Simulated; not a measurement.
# Ho2Si4Co2, r2SCAN +U: a self-consistent calculation at fixed positions

Program: an electronic-structure code (development build), plane waves with its own PAW datasets. The cell is strained, with displaced atoms. It was generated, and needn't be a real material.

## Input

Lengths are in Å, energies in eV and positions fractional. Keys for the starting density, mixing and convergence are left out.

```yaml
crystal:
  lattice:
    - [3.826727, 0.031349, -0.016847]
    - [1.849374, -7.777891, -0.02237]
    - [0.016684, -0.006766, -3.815891]
  atoms:
    - { symbol: Ho, position: [0.106126, 0.785725, 0.762584], spin: 4.0 }
    - { symbol: Ho, position: [0.901987, 0.211541, 0.236107], spin: -4.0 }
    - { symbol: Si, position: [0.247485, 0.497961, 0.260518], spin: 0.0 }
    - { symbol: Si, position: [0.741744, 0.511634, 0.754727], spin: 0.0 }
    - { symbol: Si, position: [0.451594, 0.080979, 0.742747], spin: 0.0 }
    - { symbol: Si, position: [0.532414, 0.919917, 0.243689], spin: 0.0 }
    - { symbol: Co, position: [0.678272, 0.646462, 0.256053], spin: 3.0 }
    - { symbol: Co, position: [0.323124, 0.360979, 0.747172], spin: -3.0 }
kpoints:
  mp_grid: { grid: [5, 3, 5], shift: [0.0, 0.0, 0.0] }
magnetization:
  spin_polarized: true
scf:
  occupations: { method: methfessel_paxton, width: 0.2656 }
hamiltonian:
  pseudopotentials: { kind: paw }
  xc: r2scan
  hubbard:
    projectors: all-electron-ortho-atomic
    sites:
      - { species: Co, l: d, u_eff: 3.74 }
      - { species: Ho, l: f, u_eff: 4.62 }
basis:
  ecutwfc: 500
```

## Result

- Free energy: -35482.5682 eV per cell, -4435.3210 eV per atom (its zero depends on the PAW datasets)
- Energy extrapolated to zero smearing: -35482.5691 eV per cell
- Valence electrons: 92
- k-points at the start of the run: 38
- Spin: collinear
- Total spin moment of the cell: about -0.5 μB

Electrons near each atom are the smooth valence density's integral over a sphere (radii in Å: Ho 1.40, Si 1.40, Co 1.39). The spheres may overlap, only waves up to 11 Å⁻¹ are summed, and the values aren't ionic charges. The spin moments are the program's own, from other spheres that don't overlap.

| Atom | Electrons | Spin moment, μB |
|---|---|---|
| Ho 1 | 18.98 | 4.08 |
| Ho 2 | 18.96 | -4.06 |
| Si 3 | 4.20 | 0.02 |
| Si 4 | 4.20 | 0.02 |
| Si 5 | 3.96 | 0.02 |
| Si 6 | 4.01 | -0.01 |
| Co 7 | 17.86 | 0.30 |
| Co 8 | 17.70 | -0.84 |

Long-wave Fourier components of the smooth valence density, as its integral over the cell times exp(-iG·r), in electrons:

| h k l | d, Å | Re | Im |
|---|---|---|---|
| 0 1 0 | 7.793 | -12.1 | 0.77 |
| 0 2 0 | 3.896 | -28.6 | -0.50 |
| 0 0 1 | 3.816 | 1.72 | -0.04 |
| 1 0 0 | 3.730 | 8.71 | -0.73 |
| 1 1 0 | 3.702 | 7.96 | -0.27 |
| 0 1 1 | 3.432 | -4.72 | -0.97 |
| 0 1 -1 | 3.422 | 6.89 | 0.44 |
| 1 -1 0 | 3.105 | 12.9 | 0.75 |
| 1 2 0 | 3.057 | 11.4 | -1.25 |
| 0 2 1 | 2.731 | -34.9 | 1.11 |
| 0 2 -1 | 2.721 | 31.4 | -0.69 |
| 1 0 1 | 2.678 | 36.9 | -0.58 |
| 1 1 1 | 2.670 | -34.2 | 0.90 |
| 1 0 -1 | 2.657 | -32.8 | 0.37 |

This state isn't known to be the ground state. An open f shell has many self-consistent states, and a run often ends in a higher one.
